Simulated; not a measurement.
# ZnO4C4H4, r2SCAN: a self-consistent calculation at fixed positions

Program: an electronic-structure code (development build), plane waves with its own PAW datasets. The cell is a crystal's, with a point defect. It was generated, and needn't be a real material.

## Input

Lengths are in Å, energies in eV and positions fractional. Keys for the starting density, mixing and convergence are left out.

```yaml
crystal:
  lattice:
    - [3.751443, 2.929865, -0.02811]
    - [3.791536, -2.980682, 0.00246]
    - [1.994193, 0.01699, -5.823253]
  atoms:
    - { symbol: Zn, position: [0.996264, 0.006383, 0.999467] }
    - { symbol: O, position: [0.804216, 0.201457, 0.74699] }
    - { symbol: O, position: [0.797764, 0.195455, 0.254499] }
    - { symbol: C, position: [0.388687, 0.412222, 0.581556] }
    - { symbol: C, position: [0.591472, 0.601838, 0.416623] }
    - { symbol: H, position: [0.227201, 0.538191, 0.668191] }
    - { symbol: O, position: [0.462094, 0.767776, 0.331538] }
    - { symbol: H, position: [0.29812, 0.304669, 0.502166] }
    - { symbol: H, position: [0.697424, 0.696336, 0.497894] }
    - { symbol: C, position: [0.543219, 0.190066, 0.760828] }
    - { symbol: C, position: [0.803999, 0.460553, 0.246671] }
    - { symbol: H, position: [0.408175, 0.009678, 0.902507] }
    - { symbol: O, position: [0.982911, 0.591773, 0.09479] }
kpoints:
  mp_grid: { grid: [4, 4, 3], shift: [0.0, 0.5, 0.0] }
magnetization:
  spin_polarized: false
scf:
  occupations: { method: gaussian, width: 0.0424 }
  lower_state_search: "off"
hamiltonian:
  pseudopotentials: { kind: paw }
  xc: r2scan
basis:
  ecutwfc: 500
```

## Result

- Free energy: -6659.0406 eV per cell, -512.2339 eV per atom (its zero depends on the PAW datasets)
- Energy extrapolated to zero smearing: -6659.0406 eV per cell
- Valence electrons: 56
- k-points at the start of the run: 24
- Spin: not polarised

Electrons near each atom are the smooth valence density's integral over a sphere (radii in Å: Zn 1.40, O 0.95, C 1.06, H 0.66). The spheres may overlap, only waves up to 11 Å⁻¹ are summed, and the values aren't ionic charges.

| Atom | Electrons |
|---|---|
| Zn 1 | 11.61 |
| O 2 | 5.98 |
| O 3 | 5.98 |
| C 4 | 4.94 |
| C 5 | 6.99 |
| H 6 | 1.02 |
| O 7 | 6.57 |
| H 8 | 0.96 |
| H 9 | 0.98 |
| C 10 | 4.80 |
| C 11 | 5.78 |
| H 12 | 0.76 |
| O 13 | 6.04 |

Long-wave Fourier components of the smooth valence density, as its integral over the cell times exp(-iG·r), in electrons:

| h k l | d, Å | Re | Im |
|---|---|---|---|
| 0 0 1 | 5.816 | 4.87 | -6.94 |
| 0 1 0 | 4.586 | 1.92 | -5.29 |
| 1 0 0 | 4.514 | 5.33 | 11.5 |
| 0 1 1 | 4.018 | 20.8 | 4.04 |
| 1 0 1 | 4.008 | 23.7 | -0.52 |
| 1 1 1 | 3.610 | -6.75 | 4.95 |
| 1 1 0 | 3.564 | 14.5 | -2.29 |
| 0 1 -1 | 3.292 | 1.67 | -4.93 |
| 1 0 -1 | 3.244 | 14.9 | 2.74 |
| 1 -1 0 | 2.955 | -0.96 | 4.45 |
| 0 0 2 | 2.908 | -1.63 | 0.03 |
| 1 1 2 | 2.733 | 7.30 | 5.92 |
| 1 0 2 | 2.726 | 6.74 | -17.2 |
| 0 1 2 | 2.717 | -0.02 | 13.6 |

This state isn't known to be the ground state.
